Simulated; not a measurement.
# SrF6Cr, PBE +U: a self-consistent calculation at fixed positions

Program: an electronic-structure code (development build), plane waves with its own PAW datasets. The cell is a known structure type with other elements put in, then strained and with its atoms displaced. It was generated, and needn't be a real material.

## Input

Lengths are in Å, energies in eV and positions fractional. Keys for the starting density, mixing and convergence are left out.

```yaml
crystal:
  lattice:
    - [3.714033, 2.162875, 2.456689]
    - [-3.631104, 2.164802, 2.327253]
    - [0.043134, -4.188337, 2.26807]
  atoms:
    - { symbol: Sr, position: [0.497893, 0.499981, 0.492696] }
    - { symbol: F, position: [0.257029, 0.895282, 0.255337] }
    - { symbol: F, position: [0.259564, 0.256194, 0.898634] }
    - { symbol: F, position: [0.894677, 0.262712, 0.259095] }
    - { symbol: F, position: [0.736287, 0.098879, 0.741283] }
    - { symbol: F, position: [0.115585, 0.736258, 0.735538] }
    - { symbol: F, position: [0.74224, 0.748239, 0.112679] }
    - { symbol: Cr, position: [0.998659, 0.991671, 0.99475] }
kpoints:
  mp_grid: { grid: [4, 4, 4], shift: [0.0, 0.5, 0.0] }
magnetization:
  spin_polarized: true
scf:
  occupations: { method: fermi_dirac, width: 0.1387 }
hamiltonian:
  pseudopotentials: { kind: paw }
  xc: pbe
  hubbard:
    projectors: all-electron-ortho-atomic
    sites: [{ species: Cr, l: d, u_eff: 6.03 }]
basis:
  ecutwfc: 420
```

## Result

- Free energy: -11774.7144 eV per cell, -1471.8393 eV per atom (its zero depends on the PAW datasets)
- Energy extrapolated to zero smearing: -11774.7132 eV per cell
- Valence electrons: 66
- k-points at the start of the run: 32
- Spin: collinear
- Total spin moment of the cell: about 2.0 μB

Electrons near each atom are the smooth valence density's integral over a sphere (radii in Å: Sr 1.40, F 0.96, Cr 1.40). The spheres may overlap, only waves up to 11 Å⁻¹ are summed, and the values aren't ionic charges. The spin moments are the program's own, from other spheres that don't overlap.

| Atom | Electrons | Spin moment, μB |
|---|---|---|
| Sr 1 | 7.87 | 0.00 |
| F 2 | 6.73 | -0.02 |
| F 3 | 6.72 | -0.02 |
| F 4 | 6.73 | -0.01 |
| F 5 | 6.72 | -0.02 |
| F 6 | 6.74 | 0.00 |
| F 7 | 6.73 | -0.01 |
| Cr 8 | 15.17 | 1.67 |

Eigenvalues of the Hubbard occupation matrices (spin up; spin down):

- Cr 8 3d: 0.28 0.35 0.36 0.97 0.98; 0.12 0.12 0.17 0.28 0.28

Long-wave Fourier components of the smooth valence density, as its integral over the cell times exp(-iG·r), in electrons:

| h k l | d, Å | Re | Im |
|---|---|---|---|
| 1 0 0 | 4.840 | 12.9 | -0.33 |
| 0 1 0 | 4.695 | 13.3 | 0.75 |
| 0 0 1 | 4.627 | 13.0 | -0.33 |
| 1 -1 0 | 3.671 | 11.5 | 0.02 |
| 0 1 -1 | 3.669 | 12.4 | -0.46 |
| 1 0 -1 | 3.664 | 11.3 | -0.13 |
| 1 1 0 | 3.133 | 15.4 | 0.90 |
| 1 0 1 | 3.096 | 15.9 | -0.06 |
| 0 1 1 | 3.017 | 15.6 | 0.62 |
| 1 1 -1 | 2.938 | 13.7 | 0.14 |
| 1 -1 1 | 2.910 | 13.4 | -0.86 |
| 1 -1 -1 | 2.842 | 13.9 | 0.12 |
| 2 0 0 | 2.420 | -5.90 | -0.18 |
| 1 1 1 | 2.348 | -19.5 | 0.64 |

This state isn't known to be the ground state.
